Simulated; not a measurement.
# Ir2Y4, a composed functional: a self-consistent calculation at fixed positions

Program: an electronic-structure code (development build), plane waves with its own PAW datasets. The cell is a known structure type with other elements put in, at an estimated volume. It was generated, and needn't be a real material.

## Input

Lengths are in Å, energies in eV and positions fractional. Keys for the starting density, mixing and convergence are left out.

```yaml
crystal:
  lattice:
    - [5.87445509, 0.0, 0.0]
    - [0.0, 5.87445509, 0.0]
    - [0.0, 0.0, 4.11867701]
  atoms:
    - { symbol: Ir, position: [0.0, 0.0, 0.0] }
    - { symbol: Ir, position: [0.5, 0.5, 0.5] }
    - { symbol: "Y", position: [0.3077, 0.3077, 0.0] }
    - { symbol: "Y", position: [0.1923, 0.8077, 0.5] }
    - { symbol: "Y", position: [0.6923, 0.6923, 0.0] }
    - { symbol: "Y", position: [0.8077, 0.1923, 0.5] }
kpoints:
  mp_grid: { grid: [3, 3, 5], shift: [0.5, 0.5, 0.0] }
magnetization:
  spin_polarized: false
scf:
  occupations: { method: fermi_dirac }
  lower_state_search: "off"
hamiltonian:
  pseudopotentials: { kind: paw }
  xc: { exchange: slater, correlation: lda }
basis:
  ecutwfc: 420
```

## Result

- Free energy: -38311.2656 eV per cell, -6385.2109 eV per atom (its zero depends on the PAW datasets)
- Energy extrapolated to zero smearing: -38311.1968 eV per cell
- Valence electrons: 78
- k-points at the start of the run: 9
- Spin: not polarised

Electrons near each atom are the smooth valence density's integral over a sphere (radii in Å: Ir 1.40, Y 1.40). The spheres may overlap, only waves up to 11 Å⁻¹ are summed, and the values aren't ionic charges.

| Atom | Electrons |
|---|---|
| Ir 1 | 16.50 |
| Ir 2 | 16.50 |
| Y 3 | 9.26 |
| Y 4 | 9.26 |
| Y 5 | 9.26 |
| Y 6 | 9.26 |

Long-wave Fourier components of the smooth valence density, as its integral over the cell times exp(-iG·r), in electrons:

| h k l | d, Å | Re | Im |
|---|---|---|---|
| 1 1 0 | 4.154 | 29.4 | 0.00 |
| 1 -1 0 | 4.154 | 29.4 | 0.00 |
| 0 1 1 | 3.372 | 13.9 | 0.00 |
| 0 1 -1 | 3.372 | 13.9 | 0.00 |
| 1 0 1 | 3.372 | 13.9 | 0.00 |
| 1 0 -1 | 3.372 | 13.9 | 0.00 |
| 0 2 0 | 2.937 | 4.13 | 0.00 |
| 2 0 0 | 2.937 | 4.13 | 0.00 |
| 1 1 1 | 2.925 | -17.9 | 0.00 |
| 1 1 -1 | 2.925 | -17.9 | 0.00 |
| 1 -1 1 | 2.925 | 17.9 | 0.00 |
| 1 -1 -1 | 2.925 | 17.9 | 0.00 |
| 1 2 0 | 2.627 | 11.1 | 0.00 |
| 1 -2 0 | 2.627 | -11.1 | 0.00 |

This state isn't known to be the ground state.
